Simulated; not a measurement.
# Sm2Cl4, PBE: a self-consistent calculation at fixed positions

Program: an electronic-structure code (development build), plane waves with its own PAW datasets. The cell is a known structure type with other elements put in, at an estimated volume. It was generated, and needn't be a real material.

## Input

Lengths are in Å, energies in eV and positions fractional. Keys for the starting density, mixing and convergence are left out.

```yaml
crystal:
  lattice:
    - [3.48804746, 3.48804746, 0.0]
    - [-3.48804746, 3.48804746, 0.0]
    - [0.0, 0.0, 6.97609493]
  atoms:
    - { symbol: Sm, position: [0.0, 0.0, 0.0], spin: 5.0 }
    - { symbol: Sm, position: [0.5, 0.5, 0.5], spin: 5.0 }
    - { symbol: Cl, position: [0.5, 0.0, 0.25] }
    - { symbol: Cl, position: [0.0, 0.5, 0.75] }
    - { symbol: Cl, position: [0.5, 0.0, 0.75] }
    - { symbol: Cl, position: [0.0, 0.5, 0.25] }
kpoints:
  mp_grid: { grid: [4, 4, 3], shift: [0.0, 0.0, 0.5] }
magnetization:
  spin_polarized: true
scf:
  occupations: { method: fermi_dirac, width: 0.0159 }
hamiltonian:
  pseudopotentials: { kind: paw }
  xc: pbe
basis:
  ecutwfc: 420
```

## Result

- Free energy: -20821.0867 eV per cell, -3470.1811 eV per atom (its zero depends on the PAW datasets)
- Energy extrapolated to zero smearing: -20821.0863 eV per cell
- Valence electrons: 60
- k-points at the start of the run: 12
- Spin: collinear
- Total spin moment of the cell: about 12.0 μB

Electrons near each atom are the smooth valence density's integral over a sphere (radii in Å: Sm 1.40, Cl 1.28). The spheres may overlap, only waves up to 11 Å⁻¹ are summed, and the values aren't ionic charges. The spin moments are the program's own, from other spheres that don't overlap.

| Atom | Electrons | Spin moment, μB |
|---|---|---|
| Sm 1 | 13.73 | 5.86 |
| Sm 2 | 13.73 | 5.86 |
| Cl 3 | 6.25 | -0.01 |
| Cl 4 | 6.25 | -0.01 |
| Cl 5 | 6.25 | -0.01 |
| Cl 6 | 6.25 | -0.01 |

Long-wave Fourier components of the smooth valence density, as the integral over the cell of the density times exp(-iG·r), in electrons:

| h k l | d, Å | Re | Im |
|---|---|---|---|
| 0 1 1 | 4.028 | 22.1 | 0.00 |
| 0 1 -1 | 4.028 | 22.1 | 0.00 |
| 1 0 1 | 4.028 | 22.1 | 0.00 |
| 1 0 -1 | 4.028 | 22.1 | 0.00 |
| 0 0 2 | 3.488 | 2.94 | 0.00 |
| 1 1 0 | 3.488 | 2.93 | 0.00 |
| 1 -1 0 | 3.488 | 2.93 | 0.00 |
| 1 1 2 | 2.466 | 24.5 | 0.00 |
| 1 1 -2 | 2.466 | 24.5 | 0.00 |
| 1 -1 2 | 2.466 | 24.5 | 0.00 |
| 1 -1 -2 | 2.466 | 24.5 | 0.00 |
| 0 2 0 | 2.466 | 24.5 | 0.00 |
| 2 0 0 | 2.466 | 24.5 | 0.00 |
| 0 1 3 | 2.103 | 11.5 | 0.00 |

This state isn't known to be the ground state. An open f shell has many self-consistent states, and a run often ends in a higher one.
